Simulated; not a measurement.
# Rh5Sn5, PBEsol: a self-consistent calculation at fixed positions

Program: an electronic-structure code (development build), plane waves with its own PAW datasets. The cell is a known structure type with other elements put in, at an estimated volume. It was generated, and needn't be a real material.

## Input

Lengths are in Å, energies in eV and positions fractional. Keys for the starting density, mixing and convergence are left out.

```yaml
crystal:
  lattice:
    - [0.0, 4.593442, 0.0]
    - [2.31834, -2.296721, -6.339689]
    - [-6.75085, 2.296721, 0.0]
  atoms:
    - { symbol: Rh, position: [0.0, 0.0, 0.0] }
    - { symbol: Rh, position: [0.256, 0.24, 0.728] }
    - { symbol: Rh, position: [0.744, 0.76, 0.272] }
    - { symbol: Rh, position: [0.109, 0.772, 0.554] }
    - { symbol: Rh, position: [0.891, 0.228, 0.446] }
    - { symbol: Sn, position: [0.5, 0.5, 0.5] }
    - { symbol: Sn, position: [0.155, 0.457, 0.147] }
    - { symbol: Sn, position: [0.845, 0.543, 0.853] }
    - { symbol: Sn, position: [0.382, 0.987, 0.223] }
    - { symbol: Sn, position: [0.618, 0.013, 0.777] }
kpoints:
  mp_grid: { grid: [4, 3, 3], shift: [0.5, 0.5, 0.5] }
magnetization:
  spin_polarized: false
scf:
  occupations: { method: cold, width: 0.033 }
  lower_state_search: "off"
hamiltonian:
  pseudopotentials: { kind: paw }
  xc: pbesol
basis:
  ecutwfc: 420
```

## Result

- Free energy: -61445.6749 eV per cell, -6144.5675 eV per atom (its zero depends on the PAW datasets)
- Energy extrapolated to zero smearing: -61445.6747 eV per cell
- Valence electrons: 155
- k-points at the start of the run: 18
- Spin: not polarised

Electrons near each atom are the smooth valence density's integral over a sphere (radii in Å: Rh 1.40, Sn 1.40). The spheres may overlap, only waves up to 11 Å⁻¹ are summed, and the values aren't ionic charges.

| Atom | Electrons |
|---|---|
| Rh 1 | 16.25 |
| Rh 2 | 16.21 |
| Rh 3 | 16.21 |
| Rh 4 | 16.13 |
| Rh 5 | 16.13 |
| Sn 6 | 12.29 |
| Sn 7 | 12.21 |
| Sn 8 | 12.21 |
| Sn 9 | 12.24 |
| Sn 10 | 12.24 |

Long-wave Fourier components of the smooth valence density, as the integral over the cell of the density times exp(-iG·r), in electrons:

| h k l | d, Å | Re | Im |
|---|---|---|---|
| 0 0 1 | 6.340 | -11.1 | 0.00 |
| 0 1 0 | 6.340 | 10.1 | 0.00 |
| 0 1 -1 | 5.533 | -3.68 | 0.00 |
| 1 0 0 | 4.242 | 19.2 | 0.00 |
| 1 -1 1 | 4.242 | 19.2 | 0.00 |
| 1 0 1 | 3.950 | 13.1 | 0.00 |
| 1 -1 0 | 3.950 | 13.1 | 0.00 |
| 0 1 1 | 3.868 | 25.2 | 0.00 |
| 0 1 -2 | 3.329 | -12.2 | 0.00 |
| 0 2 -1 | 3.329 | 28.4 | 0.00 |
| 1 0 -1 | 3.215 | 2.77 | 0.00 |
| 1 -1 2 | 3.215 | 2.78 | 0.00 |
| 1 1 0 | 3.215 | -11.0 | 0.00 |
| 1 -2 1 | 3.215 | -11.0 | 0.00 |

This state isn't known to be the ground state.
